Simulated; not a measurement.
# Cl6ReTl, r2SCAN: a self-consistent calculation at fixed positions

Program: an electronic-structure code (development build), plane waves with its own PAW datasets. The cell is a known structure type with other elements put in, at an estimated volume. It was generated, and needn't be a real material.

## Input

Lengths are in Å, energies in eV and positions fractional. Keys for the starting density, mixing and convergence are left out.

```yaml
crystal:
  lattice:
    - [4.619144, 2.666869, 3.191968]
    - [-4.619144, 2.666869, 3.191968]
    - [0.0, -5.333726, 3.191968]
  atoms:
    - { symbol: Cl, position: [0.1926, 0.9201, 0.2905] }
    - { symbol: Cl, position: [0.2905, 0.1926, 0.9201] }
    - { symbol: Cl, position: [0.9201, 0.2905, 0.1926] }
    - { symbol: Cl, position: [0.8074, 0.0799, 0.7095] }
    - { symbol: Cl, position: [0.7095, 0.8074, 0.0799] }
    - { symbol: Cl, position: [0.0799, 0.7095, 0.8074] }
    - { symbol: Re, position: [0.0, 0.0, 0.0] }
    - { symbol: Tl, position: [0.5, 0.5, 0.5] }
kpoints:
  mp_grid: { grid: [3, 3, 3], shift: [0.5, 0.5, 0.5] }
magnetization:
  spin_polarized: false
scf:
  occupations: { method: fermi_dirac }
  lower_state_search: "off"
hamiltonian:
  pseudopotentials: { kind: paw }
  xc: r2scan
total_charge: -1
basis:
  ecutwfc: 500
```

## Result

- Free energy: -28842.1960 eV per cell, -3605.2745 eV per atom (its zero depends on the PAW datasets)
- Energy extrapolated to zero smearing: -28842.0404 eV per cell
- Valence electrons: 71
- k-points at the start of the run: 6
- Spin: not polarised

Electrons near each atom are the smooth valence density's integral over a sphere (radii in Å: Cl 1.28, Re 1.40, Tl 1.40). The spheres may overlap, only waves up to 11 Å⁻¹ are summed, and the values aren't ionic charges.

| Atom | Electrons |
|---|---|
| Cl 1 | 6.41 |
| Cl 2 | 6.41 |
| Cl 3 | 6.41 |
| Cl 4 | 6.41 |
| Cl 5 | 6.41 |
| Cl 6 | 6.41 |
| Re 7 | 14.56 |
| Tl 8 | 11.07 |

Long-wave Fourier components of the smooth valence density, as its integral over the cell times exp(-iG·r), in electrons:

| h k l | d, Å | Re | Im |
|---|---|---|---|
| 1 0 0 | 6.140 | 13.7 | 0.00 |
| 0 0 1 | 6.140 | 13.7 | 0.00 |
| 0 1 0 | 6.140 | 13.7 | 0.00 |
| 0 1 -1 | 4.619 | 20.6 | 0.00 |
| 1 0 -1 | 4.619 | 20.6 | 0.00 |
| 1 -1 0 | 4.619 | 20.6 | 0.00 |
| 0 1 1 | 4.108 | 19.4 | 0.00 |
| 1 0 1 | 4.108 | 19.4 | 0.00 |
| 1 1 0 | 4.108 | 19.4 | 0.00 |
| 1 1 -1 | 3.691 | 5.96 | 0.00 |
| 1 -1 1 | 3.691 | 5.96 | 0.00 |
| 1 -1 -1 | 3.691 | 5.96 | 0.00 |
| 1 1 1 | 3.192 | -17.5 | 0.00 |
| 2 0 0 | 3.070 | 7.53 | 0.00 |

This state isn't known to be the ground state.
